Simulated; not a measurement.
# Si4O8, a composed functional: a self-consistent calculation at fixed positions

Program: an electronic-structure code (development build), plane waves with its own PAW datasets. The cell matches entry 9008229 of the Crystallography Open Database, at 0.966 times its volume per atom.

## Input

Lengths are in Å, energies in eV and positions fractional. Keys for the starting density, mixing and convergence are left out.

```yaml
crystal:
  lattice:
    - [4.93840515, 0.0, 0.0]
    - [0.0, 4.93840515, 0.0]
    - [0.0, 0.0, 6.9351182]
  atoms:
    - { symbol: Si, position: [0.29525, 0.29525, 0.0] }
    - { symbol: Si, position: [0.20475, 0.79525, 0.25] }
    - { symbol: Si, position: [0.70475, 0.70475, 0.5] }
    - { symbol: Si, position: [0.79525, 0.20475, 0.75] }
    - { symbol: O, position: [0.2406, 0.09515, 0.17482] }
    - { symbol: O, position: [0.40485, 0.7406, 0.42482] }
    - { symbol: O, position: [0.7594, 0.90485, 0.67482] }
    - { symbol: O, position: [0.59515, 0.2594, 0.92482] }
    - { symbol: O, position: [0.7406, 0.40485, 0.57518] }
    - { symbol: O, position: [0.90485, 0.7594, 0.32518] }
    - { symbol: O, position: [0.2594, 0.59515, 0.07518] }
    - { symbol: O, position: [0.09515, 0.2406, 0.82518] }
kpoints:
  mp_grid: { grid: [4, 4, 3], shift: [0.5, 0.5, 0.5] }
magnetization:
  spin_polarized: false
scf:
  occupations: { method: fermi_dirac }
  lower_state_search: "off"
hamiltonian:
  pseudopotentials: { kind: paw }
  xc: { exchange: { rpbe: 0.6, slater: 0.4 }, correlation: lyp }
basis:
  ecutwfc: 420
```

## Result

- Free energy: -6991.1142 eV per cell, -582.5928 eV per atom (its zero depends on the PAW datasets)
- Energy extrapolated to zero smearing: -6991.1142 eV per cell
- Valence electrons: 64
- k-points at the start of the run: 6
- Spin: not polarised

Electrons near each atom are the smooth valence density's integral over a sphere (radii in Å: Si 1.40, O 0.95). The spheres may overlap, only waves up to 11 Å⁻¹ are summed, and the values aren't ionic charges.

| Atom | Electrons |
|---|---|
| Si 1 | 7.97 |
| Si 2 | 7.97 |
| Si 3 | 7.97 |
| Si 4 | 7.97 |
| O 5 | 6.03 |
| O 6 | 6.03 |
| O 7 | 6.03 |
| O 8 | 6.03 |
| O 9 | 6.03 |
| O 10 | 6.03 |
| O 11 | 6.03 |
| O 12 | 6.03 |

Long-wave Fourier components of the smooth valence density, as its integral over the cell times exp(-iG·r), in electrons:

| h k l | d, Å | Re | Im |
|---|---|---|---|
| 0 1 1 | 4.023 | 14.6 | -14.6 |
| 0 1 -1 | 4.023 | -14.6 | -14.6 |
| 1 0 1 | 4.023 | -14.6 | -14.6 |
| 1 0 -1 | 4.023 | 14.6 | -14.6 |
| 1 1 0 | 3.492 | 2.29 | 0.00 |
| 1 -1 0 | 3.492 | 2.29 | 0.00 |
| 1 1 1 | 3.119 | 0.00 | 6.87 |
| 1 1 -1 | 3.119 | 0.00 | 6.87 |
| 1 -1 1 | 3.119 | -6.87 | 0.00 |
| 1 -1 -1 | 3.119 | 6.87 | 0.00 |
| 0 1 2 | 2.838 | -10.0 | 0.00 |
| 0 1 -2 | 2.838 | -10.0 | 0.00 |
| 1 0 2 | 2.838 | -10.0 | 0.00 |
| 1 0 -2 | 2.838 | -10.0 | 0.00 |

This state isn't known to be the ground state.
